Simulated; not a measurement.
# Pt4Sr2, a composed functional: a self-consistent calculation at fixed positions

Program: an electronic-structure code (development build), plane waves with its own PAW datasets. The cell is a known structure type with other elements put in, at an estimated volume. It was generated, and needn't be a real material.

## Input

Lengths are in Å, energies in eV and positions fractional. Keys for the starting density, mixing and convergence are left out.

```yaml
crystal:
  lattice:
    - [0.0, 3.973629, 3.973629]
    - [3.973629, 0.0, 3.973629]
    - [3.973629, 3.973629, 0.0]
  atoms:
    - { symbol: Pt, position: [0.625, 0.625, 0.625] }
    - { symbol: Pt, position: [0.125, 0.625, 0.625] }
    - { symbol: Pt, position: [0.625, 0.625, 0.125] }
    - { symbol: Pt, position: [0.625, 0.125, 0.625] }
    - { symbol: Sr, position: [0.0, 0.0, 0.0] }
    - { symbol: Sr, position: [0.25, 0.25, 0.25] }
kpoints:
  mp_grid: { grid: [4, 4, 4], shift: [0.0, 0.0, 0.0] }
magnetization:
  spin_polarized: false
scf:
  occupations: { method: fermi_dirac }
  lower_state_search: "off"
hamiltonian:
  pseudopotentials: { kind: paw }
  xc:
    exchange: { pbe: { weight: 1.0, kappa: 0.81, mu: 0.2295 } }
    correlation: pbesol
basis:
  ecutwfc: 420
```

## Result

- Free energy: -57337.3299 eV per cell, -9556.2217 eV per atom (its zero depends on the PAW datasets)
- Energy extrapolated to zero smearing: -57337.2912 eV per cell
- Valence electrons: 92
- k-points at the start of the run: 8
- Spin: not polarised

Electrons near each atom are the smooth valence density's integral over a sphere (radii in Å: Pt 1.40, Sr 1.40). The spheres may overlap, only waves up to 11 Å⁻¹ are summed, and the values aren't ionic charges.

| Atom | Electrons |
|---|---|
| Pt 1 | 16.96 |
| Pt 2 | 16.96 |
| Pt 3 | 16.96 |
| Pt 4 | 16.96 |
| Sr 5 | 8.11 |
| Sr 6 | 8.11 |

Long-wave Fourier components of the smooth valence density, as its integral over the cell times exp(-iG·r), in electrons:

| h k l | d, Å | Re | Im |
|---|---|---|---|
| 0 0 1 | 4.588 | -13.6 | 13.6 |
| 0 1 0 | 4.588 | -13.6 | 13.6 |
| 1 0 0 | 4.588 | -13.6 | 13.6 |
| 1 1 1 | 4.588 | -13.6 | -13.6 |
| 0 1 -1 | 2.810 | 8.35 | 0.00 |
| 1 0 -1 | 2.810 | 8.35 | 0.00 |
| 1 1 2 | 2.810 | 8.35 | 0.00 |
| 1 2 1 | 2.810 | 8.35 | 0.00 |
| 1 -1 0 | 2.810 | 8.35 | 0.00 |
| 2 1 1 | 2.810 | 8.35 | 0.00 |
| 0 1 2 | 2.396 | 15.3 | 15.3 |
| 0 2 1 | 2.396 | 15.3 | 15.3 |
| 1 0 2 | 2.396 | 15.3 | 15.3 |
| 1 1 -1 | 2.396 | 15.3 | -15.3 |

This state isn't known to be the ground state.
